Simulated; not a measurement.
# Bi6Mg6Ba3, PBE: a self-consistent calculation at fixed positions

Program: an electronic-structure code (development build), plane waves with its own PAW datasets. The cell is a slab in vacuum. It was generated, and needn't be a real material.

## Input

Lengths are in Å, energies in eV and positions fractional. Keys for the starting density, mixing and convergence are left out.

```yaml
crystal:
  lattice:
    - [8.057924, 0.0, 0.0]
    - [-0.028314, -4.822359, 0.0]
    - [0.0, 0.0, 28.3274888]
  atoms:
    - { symbol: Bi, position: [0.276366, 0.444132, 0.31351969] }
    - { symbol: Bi, position: [0.213273, 0.776883, 0.46112309] }
    - { symbol: Bi, position: [0.24356, 0.1486, 0.61188154] }
    - { symbol: Bi, position: [0.691825, 0.835222, 0.35873926] }
    - { symbol: Bi, position: [0.671735, 0.288559, 0.50142372] }
    - { symbol: Bi, position: [0.624366, 0.647528, 0.64887886] }
    - { symbol: Mg, position: [0.614063, 0.393423, 0.3000619] }
    - { symbol: Mg, position: [0.579518, 0.775221, 0.46524945] }
    - { symbol: Mg, position: [0.558396, 0.166751, 0.61536428] }
    - { symbol: Mg, position: [0.352539, 0.88008, 0.35590082] }
    - { symbol: Mg, position: [0.316372, 0.263136, 0.50471594] }
    - { symbol: Mg, position: [0.296583, 0.693419, 0.66096559] }
    - { symbol: Ba, position: [0.980194, 0.357071, 0.40645639] }
    - { symbol: Ba, position: [0.987181, 0.7439, 0.54977409] }
    - { symbol: Ba, position: [0.888799, 0.094637, 0.6999381] }
kpoints:
  mp_grid: { grid: [3, 4, 1], shift: [0.0, 0.0, 0.0] }
magnetization:
  spin_polarized: false
scf:
  occupations: { method: cold, width: 0.1677 }
  lower_state_search: "off"
hamiltonian:
  pseudopotentials: { kind: paw }
  xc: pbe
efield:
  axis: 3
  dipole_correction: true
basis:
  ecutwfc: 420
```

## Result

- Free energy: -103772.6983 eV per cell, -6918.1799 eV per atom (its zero depends on the PAW datasets)
- Energy extrapolated to zero smearing: -103772.6847 eV per cell
- Valence electrons: 180
- k-points at the start of the run: 7
- Spin: not polarised

Electrons near each atom are the smooth valence density's integral over a sphere (radii in Å: Bi 1.40, Mg 1.40, Ba 1.40). The spheres may overlap, only waves up to 11 Å⁻¹ are summed, and the values aren't ionic charges.

| Atom | Electrons |
|---|---|
| Bi 1 | 13.01 |
| Bi 2 | 13.12 |
| Bi 3 | 13.12 |
| Bi 4 | 12.99 |
| Bi 5 | 13.05 |
| Bi 6 | 13.13 |
| Mg 7 | 8.82 |
| Mg 8 | 8.95 |
| Mg 9 | 9.17 |
| Mg 10 | 9.05 |
| Mg 11 | 8.93 |
| Mg 12 | 8.98 |
| Ba 13 | 7.38 |
| Ba 14 | 7.40 |
| Ba 15 | 7.33 |

Long-wave Fourier components of the smooth valence density, as the integral over the cell of the density times exp(-iG·r), in electrons:

| h k l | d, Å | Re | Im |
|---|---|---|---|
| 0 0 1 | 28.328 | -127 | -4.34 |
| 0 0 2 | 14.164 | 21.3 | 0.86 |
| 0 0 3 | 9.443 | 39.3 | 5.23 |
| 1 0 0 | 8.058 | -32.7 | -10.2 |
| 1 0 1 | 7.750 | 18.4 | 14.7 |
| 1 0 -1 | 7.750 | 24.2 | 2.53 |
| 0 0 4 | 7.082 | -21.0 | -1.08 |
| 1 0 2 | 7.004 | 0.79 | -3.11 |
| 1 0 -2 | 7.004 | 3.92 | -5.31 |
| 1 0 3 | 6.129 | -8.66 | -13.2 |
| 1 0 -3 | 6.129 | -24.5 | 10.9 |
| 0 0 5 | 5.665 | -27.9 | -15.5 |
| 1 0 4 | 5.319 | 4.17 | 11.6 |
| 1 0 -4 | 5.319 | 14.0 | -3.76 |

This state isn't known to be the ground state.
